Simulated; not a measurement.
# CdCrF6, PBE: a self-consistent calculation at fixed positions

Program: an electronic-structure code (development build), plane waves with its own PAW datasets. The cell is a slab in vacuum. It was generated, and needn't be a real material.

## Input

Lengths are in Å, energies in eV and positions fractional. Keys for the starting density, mixing and convergence are left out.

```yaml
crystal:
  lattice:
    - [5.298456, 0.0, 0.0]
    - [2.426628, -4.553047, 0.0]
    - [0.0, 0.0, 20.54608722]
  atoms:
    - { symbol: Cd, position: [0.445537, 0.466839, 0.41370408] }
    - { symbol: Cr, position: [0.782457, 0.816463, 0.53052908] }
    - { symbol: F, position: [0.489211, 0.107038, 0.47685578] }
    - { symbol: F, position: [0.06913, 0.821082, 0.47797036] }
    - { symbol: F, position: [0.769328, 0.509694, 0.47971067] }
    - { symbol: F, position: [0.04415, 0.546273, 0.58629593] }
    - { symbol: F, position: [0.48706, 0.831518, 0.58357148] }
    - { symbol: F, position: [0.776719, 0.137545, 0.58211014] }
kpoints:
  mp_grid: { grid: [4, 4, 1], shift: [0.0, 0.0, 0.0] }
magnetization:
  spin_polarized: true
scf:
  occupations: { method: methfessel_paxton, width: 0.0141 }
hamiltonian:
  pseudopotentials: { kind: paw }
  xc: pbe
efield:
  axis: 3
  dipole_correction: true
basis:
  ecutwfc: 420
```

## Result

- Free energy: -16480.5300 eV per cell, -2060.0663 eV per atom (its zero depends on the PAW datasets)
- Energy extrapolated to zero smearing: -16480.5301 eV per cell
- Valence electrons: 76
- k-points at the start of the run: 10
- Spin: collinear
- Total spin moment of the cell: about 2.0 μB

Electrons near each atom are the smooth valence density's integral over a sphere (radii in Å: Cd 1.40, Cr 1.40, F 0.96). The spheres may overlap, only waves up to 11 Å⁻¹ are summed, and the values aren't ionic charges. The spin moments are the program's own, from other spheres that don't overlap.

| Atom | Electrons | Spin moment, μB |
|---|---|---|
| Cd 1 | 18.46 | 0.07 |
| Cr 2 | 14.32 | 1.22 |
| F 3 | 6.68 | 0.02 |
| F 4 | 6.67 | 0.01 |
| F 5 | 6.66 | 0.02 |
| F 6 | 6.57 | -0.02 |
| F 7 | 6.56 | -0.04 |
| F 8 | 6.54 | -0.06 |

Long-wave Fourier components of the smooth valence density, as its integral over the cell times exp(-iG·r), in electrons:

| h k l | d, Å | Re | Im |
|---|---|---|---|
| 0 0 1 | 20.546 | -69.3 | 0.28 |
| 0 0 2 | 10.273 | 51.2 | -0.60 |
| 0 0 3 | 6.849 | -27.7 | 0.74 |
| 0 0 4 | 5.136 | 5.42 | -0.38 |
| 1 0 0 | 4.676 | -12.2 | 12.6 |
| 1 0 1 | 4.559 | 3.66 | -3.71 |
| 1 0 -1 | 4.559 | 16.5 | -21.5 |
| 0 1 0 | 4.553 | -8.94 | 11.4 |
| 1 1 0 | 4.481 | 0.94 | 17.2 |
| 0 1 1 | 4.445 | 2.12 | -1.95 |
| 0 1 -1 | 4.445 | 11.4 | -20.4 |
| 1 1 1 | 4.378 | 3.43 | -25.5 |
| 1 1 -1 | 4.378 | -2.50 | -5.62 |
| 1 0 2 | 4.256 | 6.76 | -2.49 |

This state isn't known to be the ground state.
